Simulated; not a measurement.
# Co3B2Sb, r2SCAN: a self-consistent calculation at fixed positions

Program: an electronic-structure code (development build), plane waves with its own PAW datasets. The cell is a known structure type with other elements put in, at an estimated volume. It was generated, and needn't be a real material.

## Input

Lengths are in Å, energies in eV and positions fractional. Keys for the starting density, mixing and convergence are left out.

```yaml
crystal:
  lattice:
    - [2.50093262, 4.33174068, 0.0]
    - [-2.50093262, 4.33174068, 0.0]
    - [0.0, 0.0, 3.10042962]
  atoms:
    - { symbol: Co, position: [0.5, 0.5, 0.5] }
    - { symbol: Co, position: [0.5, 0.0, 0.5] }
    - { symbol: Co, position: [0.0, 0.5, 0.5] }
    - { symbol: B, position: [0.3333, 0.3334, 0.0] }
    - { symbol: B, position: [0.6666, 0.6667, 0.0] }
    - { symbol: Sb, position: [0.0, 0.0, 0.0] }
kpoints:
  mp_grid: { grid: [4, 4, 6], shift: [0.0, 0.0, 0.5] }
magnetization:
  spin_polarized: false
scf:
  occupations: { method: methfessel_paxton, width: 0.1657 }
  lower_state_search: "off"
hamiltonian:
  pseudopotentials: { kind: paw }
  xc: r2scan
basis:
  ecutwfc: 500
```

## Result

- Free energy: -22205.2485 eV per cell, -3700.8747 eV per atom (its zero depends on the PAW datasets)
- Energy extrapolated to zero smearing: -22205.2462 eV per cell
- Valence electrons: 72
- k-points at the start of the run: 21
- Spin: not polarised

Electrons near each atom are the smooth valence density's integral over a sphere (radii in Å: Co 1.39, B 1.15, Sb 1.40). The spheres may overlap, only waves up to 11 Å⁻¹ are summed, and the values aren't ionic charges.

| Atom | Electrons |
|---|---|
| Co 1 | 17.25 |
| Co 2 | 17.25 |
| Co 3 | 17.25 |
| B 4 | 2.87 |
| B 5 | 2.87 |
| Sb 6 | 12.90 |

Long-wave Fourier components of the smooth valence density, as its integral over the cell times exp(-iG·r), in electrons:

| h k l | d, Å | Re | Im |
|---|---|---|---|
| 0 1 0 | 4.332 | -5.41 | 0.00 |
| 1 0 0 | 4.332 | -5.41 | 0.00 |
| 1 1 0 | 4.332 | -5.41 | 0.00 |
| 0 0 1 | 3.100 | -26.7 | 0.00 |
| 0 1 1 | 2.521 | 18.0 | 0.00 |
| 0 1 -1 | 2.521 | 18.0 | 0.00 |
| 1 0 1 | 2.521 | 18.0 | 0.00 |
| 1 0 -1 | 2.521 | 18.0 | 0.00 |
| 1 1 1 | 2.521 | 18.0 | 0.00 |
| 1 1 -1 | 2.521 | 18.0 | 0.00 |
| 1 -1 0 | 2.501 | -2.00 | 0.00 |
| 1 2 0 | 2.501 | -2.00 | 0.00 |
| 2 1 0 | 2.501 | -2.00 | 0.00 |
| 0 2 0 | 2.166 | 36.5 | 0.00 |

This state isn't known to be the ground state.
